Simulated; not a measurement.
# Cu3LiS4, r2SCAN: a self-consistent calculation at fixed positions

Program: an electronic-structure code (development build), plane waves with its own PAW datasets. The cell is a known structure type with other elements put in, at an estimated volume. It was generated, and needn't be a real material.

## Input

Lengths are in Å, energies in eV and positions fractional. Keys for the starting density, mixing and convergence are left out.

```yaml
crystal:
  lattice:
    - [0.0, 5.266238, 0.0]
    - [5.266238, 0.0, 0.0]
    - [2.633119, 2.633119, -5.246795]
  atoms:
    - { symbol: Cu, position: [0.5, 0.5, 0.0] }
    - { symbol: Li, position: [0.0, 0.0, 0.0] }
    - { symbol: S, position: [0.61081, 0.61081, 0.26258] }
    - { symbol: S, position: [0.38919, 0.87339, 0.73742] }
    - { symbol: S, position: [0.12661, 0.12661, 0.26258] }
    - { symbol: S, position: [0.87339, 0.38919, 0.73742] }
    - { symbol: Cu, position: [0.75, 0.25, 0.5] }
    - { symbol: Cu, position: [0.25, 0.75, 0.5] }
kpoints:
  mp_grid: { grid: [4, 4, 4], shift: [0.0, 0.0, 0.0] }
magnetization:
  spin_polarized: false
scf:
  occupations: { method: fermi_dirac }
  lower_state_search: "off"
hamiltonian:
  pseudopotentials: { kind: paw }
  xc: r2scan
basis:
  ecutwfc: 500
```

## Result

- Free energy: -23725.2340 eV per cell, -2965.6542 eV per atom (its zero depends on the PAW datasets)
- Energy extrapolated to zero smearing: -23725.1209 eV per cell
- Valence electrons: 84
- k-points at the start of the run: 13
- Spin: not polarised

Electrons near each atom are the smooth valence density's integral over a sphere (radii in Å: Cu 1.40, Li 1.40, S 1.32). The spheres may overlap, only waves up to 11 Å⁻¹ are summed, and the values aren't ionic charges.

| Atom | Electrons |
|---|---|
| Cu 1 | 18.83 |
| Li 2 | 3.17 |
| S 3 | 5.37 |
| S 4 | 5.37 |
| S 5 | 5.37 |
| S 6 | 5.37 |
| Cu 7 | 18.93 |
| Cu 8 | 18.93 |

Long-wave Fourier components of the smooth valence density, as its integral over the cell times exp(-iG·r), in electrons:

| h k l | d, Å | Re | Im |
|---|---|---|---|
| 0 0 1 | 5.247 | -16.2 | 0.00 |
| 0 1 0 | 4.707 | -15.0 | 0.00 |
| 0 1 1 | 4.707 | -15.0 | 0.00 |
| 1 0 0 | 4.707 | -15.0 | 0.00 |
| 1 0 1 | 4.707 | -15.0 | 0.00 |
| 1 1 1 | 3.724 | -13.6 | 0.00 |
| 1 -1 0 | 3.724 | -13.6 | 0.00 |
| 1 1 0 | 3.037 | 45.5 | -10.6 |
| 1 1 2 | 3.037 | 45.5 | 10.6 |
| 1 -1 1 | 3.037 | 45.5 | -10.6 |
| 1 -1 -1 | 3.037 | 45.5 | 10.6 |
| 0 1 2 | 2.914 | -12.0 | 0.00 |
| 0 1 -1 | 2.914 | -12.0 | 0.00 |
| 1 0 2 | 2.914 | -12.0 | 0.00 |

This state isn't known to be the ground state.
